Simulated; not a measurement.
# CaMg2Sb2, PBE with spin-orbit coupling: a self-consistent calculation at fixed positions

Program: an electronic-structure code (development build), plane waves with its own PAW datasets. The cell is a known structure type with other elements put in, at an estimated volume, with no exact symmetry. It was generated, and needn't be a real material.

## Input

Lengths are in Å, energies in eV and positions fractional. Keys for the starting density, mixing and convergence are left out.

```yaml
crystal:
  lattice:
    - [4.71073931, 0.00033199, 0.0423401]
    - [-2.3550818, 4.02660987, -0.01649713]
    - [0.06887111, 0.00877714, 7.65822137]
  atoms:
    - { symbol: Ca, position: [0.982777, 0.988838, 0.001507] }
    - { symbol: Mg, position: [0.306036, 0.668412, 0.61877] }
    - { symbol: Mg, position: [0.638486, 0.345678, 0.384801] }
    - { symbol: Sb, position: [0.372939, 0.670877, 0.245643] }
    - { symbol: Sb, position: [0.665213, 0.346504, 0.778255] }
kpoints:
  mp_grid: { grid: [5, 5, 3], shift: [0.0, 0.0, 0.0] }
magnetization:
  noncollinear: true
  spin_orbit: true
scf:
  occupations: { method: cold, width: 0.0263 }
hamiltonian:
  pseudopotentials: { kind: paw_fr }
  xc: pbe
basis:
  ecutwfc: 420
```

## Result

- Free energy: -18641.6593 eV per cell, -3728.3319 eV per atom (its zero depends on the PAW datasets)
- Energy extrapolated to zero smearing: -18641.6593 eV per cell
- Valence electrons: 60
- k-points at the start of the run: 38
- Spin: spinor wavefunctions, with every site's spin moment under 0.01 μB

Electrons near each atom are the smooth valence density's integral over a sphere (radii in Å: Ca 1.40, Mg 1.40, Sb 1.40). The spheres may overlap, only waves up to 11 Å⁻¹ are summed, and the values aren't ionic charges.

| Atom | Electrons |
|---|---|
| Ca 1 | 8.39 |
| Mg 2 | 8.85 |
| Mg 3 | 8.89 |
| Sb 4 | 13.28 |
| Sb 5 | 13.24 |

Long-wave Fourier components of the smooth valence density, as the integral over the cell of the density times exp(-iG·r), in electrons:

| h k l | d, Å | Re | Im |
|---|---|---|---|
| 0 0 1 | 7.657 | -2.09 | -0.13 |
| 1 0 0 | 4.066 | -14.4 | 1.00 |
| 1 -1 0 | 4.066 | -8.29 | -0.80 |
| 0 1 0 | 4.027 | -13.1 | 1.50 |
| 0 0 2 | 3.829 | -12.5 | 2.99 |
| 1 0 1 | 3.616 | 3.48 | 6.41 |
| 1 -1 1 | 3.612 | 20.9 | -3.18 |
| 1 -1 -1 | 3.570 | 0.48 | 3.36 |
| 0 1 1 | 3.567 | 19.7 | -1.55 |
| 1 0 -1 | 3.567 | 18.1 | -0.52 |
| 0 1 -1 | 3.561 | 2.53 | -0.35 |
| 1 0 2 | 2.811 | -0.04 | -3.38 |
| 1 -1 2 | 2.808 | 25.3 | 0.42 |
| 0 1 2 | 2.778 | 27.1 | -2.78 |

This state isn't known to be the ground state.
